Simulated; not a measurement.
# C2Tm, a composed functional +U: a self-consistent calculation at fixed positions

Program: an electronic-structure code (development build), plane waves with its own PAW datasets. The cell is a known structure type with other elements put in, then strained and with its atoms displaced. It was generated, and needn't be a real material.

## Input

Lengths are in Å, energies in eV and positions fractional. Keys for the starting density, mixing and convergence are left out.

```yaml
crystal:
  lattice:
    - [1.66433, 2.873051, -0.028815]
    - [-1.632968, 2.854944, -0.037109]
    - [0.009542, -0.043787, 3.800344]
  atoms:
    - { symbol: C, position: [0.337314, 0.328865, 0.499755] }
    - { symbol: C, position: [0.682357, 0.658646, 0.514675] }
    - { symbol: Tm, position: [0.986009, 0.002631, 0.0059] }
kpoints:
  mp_grid: { grid: [6, 6, 5], shift: [0.0, 0.5, 0.0] }
magnetization:
  spin_polarized: false
scf:
  occupations: { method: fermi_dirac }
hamiltonian:
  pseudopotentials: { kind: paw }
  xc: { exchange: { b88: 0.32, slater: 0.68 }, correlation: vwn5 }
  hubbard:
    projectors: all-electron-ortho-atomic
    sites: [{ species: C, l: p, u_eff: 2.47 }]
basis:
  ecutwfc: 420
```

## Result

- Free energy: -13281.3730 eV per cell, -4427.1243 eV per atom (its zero depends on the PAW datasets)
- Energy extrapolated to zero smearing: -13281.2374 eV per cell
- Valence electrons: 31
- k-points at the start of the run: 90
- Spin: not polarised

Electrons near each atom are the smooth valence density's integral over a sphere (radii in Å: C 1.06, Tm 1.40). The spheres may overlap, only waves up to 11 Å⁻¹ are summed, and the values aren't ionic charges.

| Atom | Electrons |
|---|---|
| C 1 | 3.54 |
| C 2 | 3.54 |
| Tm 3 | 21.06 |

Eigenvalues of the Hubbard occupation matrices (for one spin):

- C 1 2p: 0.42 0.43 0.61
- C 2 2p: 0.42 0.43 0.61

Long-wave Fourier components of the smooth valence density, as its integral over the cell times exp(-iG·r), in electrons:

| h k l | d, Å | Re | Im |
|---|---|---|---|
| 0 0 1 | 3.800 | 12.2 | -0.41 |
| 1 0 0 | 2.871 | 13.2 | 1.49 |
| 1 1 0 | 2.863 | 13.0 | 1.16 |
| 0 1 0 | 2.844 | 13.0 | -0.35 |
| 1 1 -1 | 2.312 | 14.6 | 1.46 |
| 1 0 -1 | 2.298 | 14.6 | 1.61 |
| 0 1 -1 | 2.294 | 14.8 | 0.42 |
| 1 0 1 | 2.283 | 14.3 | 0.52 |
| 1 1 1 | 2.262 | 14.6 | 0.33 |
| 0 1 1 | 2.260 | 14.3 | -0.70 |
| 0 0 2 | 1.900 | 12.6 | -0.96 |
| 2 1 0 | 1.660 | 10.7 | 1.36 |
| 1 -1 0 | 1.649 | 10.6 | 0.82 |
| 1 2 0 | 1.644 | 10.6 | 0.53 |

This state isn't known to be the ground state.
